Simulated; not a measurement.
# Si2LuPt2Ag4Hg2S4, r2SCAN: a self-consistent calculation at fixed positions

Program: an electronic-structure code (development build), plane waves with its own PAW datasets. The cell is a stack of two films. It was generated, and needn't be a real material.

## Input

Lengths are in Å, energies in eV and positions fractional. Keys for the starting density, mixing and convergence are left out.

```yaml
crystal:
  lattice:
    - [3.969125, -0.004341, 0.015547]
    - [-1.938147, -5.653191, -0.021285]
    - [0.048902, 0.029985, 12.451075]
  atoms:
    - { symbol: Si, position: [0.629739, 0.671715, 0.211953] }
    - { symbol: Si, position: [0.451255, 0.265788, 0.126419] }
    - { symbol: Lu, position: [0.153163, 0.602778, 0.040592] }
    - { symbol: Pt, position: [0.275878, 0.876812, 0.218484] }
    - { symbol: Pt, position: [0.880391, 0.040498, 0.104522] }
    - { symbol: Ag, position: [0.794714, 0.855167, 0.917105] }
    - { symbol: Ag, position: [0.541375, 0.535666, 0.564328] }
    - { symbol: Ag, position: [0.593447, 0.057773, 0.717424] }
    - { symbol: Ag, position: [0.786781, 0.351081, 0.376477] }
    - { symbol: Hg, position: [0.138063, 0.423694, 0.810538] }
    - { symbol: Hg, position: [0.135051, 0.93423, 0.470234] }
    - { symbol: S, position: [0.384718, 0.676004, 0.397155] }
    - { symbol: S, position: [0.855351, 0.662503, 0.708864] }
    - { symbol: S, position: [0.947933, 0.187229, 0.555257] }
    - { symbol: S, position: [0.360483, 0.169438, 0.892203] }
kpoints:
  mp_grid: { grid: [5, 3, 2], shift: [0.0, 0.0, 0.0] }
magnetization:
  spin_polarized: false
scf:
  occupations: { method: gaussian, width: 0.0191 }
  lower_state_search: "off"
hamiltonian:
  pseudopotentials: { kind: paw }
  xc: r2scan
basis:
  ecutwfc: 500
```

## Result

- Free energy: -102789.7682 eV per cell, -6852.6512 eV per atom (its zero depends on the PAW datasets)
- Energy extrapolated to zero smearing: -102789.7674 eV per cell
- Valence electrons: 209
- k-points at the start of the run: 16
- Spin: not polarised

Electrons near each atom are the smooth valence density's integral over a sphere (radii in Å: Si 1.40, Lu 1.40, Pt 1.40, Ag 1.40, Hg 1.40, S 1.32). The spheres may overlap, only waves up to 11 Å⁻¹ are summed, and the values aren't ionic charges.

| Atom | Electrons |
|---|---|
| Si 1 | 4.01 |
| Si 2 | 3.71 |
| Lu 3 | 22.92 |
| Pt 4 | 17.50 |
| Pt 5 | 17.39 |
| Ag 6 | 18.25 |
| Ag 7 | 18.33 |
| Ag 8 | 18.06 |
| Ag 9 | 17.99 |
| Hg 10 | 18.81 |
| Hg 11 | 18.95 |
| S 12 | 5.62 |
| S 13 | 5.51 |
| S 14 | 5.65 |
| S 15 | 5.52 |

Long-wave Fourier components of the smooth valence density, as its integral over the cell times exp(-iG·r), in electrons:

| h k l | d, Å | Re | Im |
|---|---|---|---|
| 0 0 1 | 12.451 | 7.53 | 3.51 |
| 0 0 2 | 6.225 | 16.9 | -1.59 |
| 0 1 0 | 5.655 | 6.60 | 16.0 |
| 0 1 -1 | 5.158 | -5.76 | 24.9 |
| 0 1 1 | 5.140 | 16.7 | 6.87 |
| 0 1 -2 | 4.196 | -20.8 | 25.9 |
| 0 1 2 | 4.176 | -2.30 | 9.60 |
| 0 0 3 | 4.150 | -14.0 | -23.3 |
| 1 0 0 | 3.756 | 16.5 | -2.25 |
| 1 -1 0 | 3.734 | -15.7 | 11.1 |
| 1 0 1 | 3.602 | 12.0 | -20.5 |
| 1 0 -1 | 3.590 | 33.6 | 2.28 |
| 1 -1 1 | 3.586 | -25.6 | 45.9 |
| 1 -1 -1 | 3.568 | 11.8 | 16.1 |

This state isn't known to be the ground state.
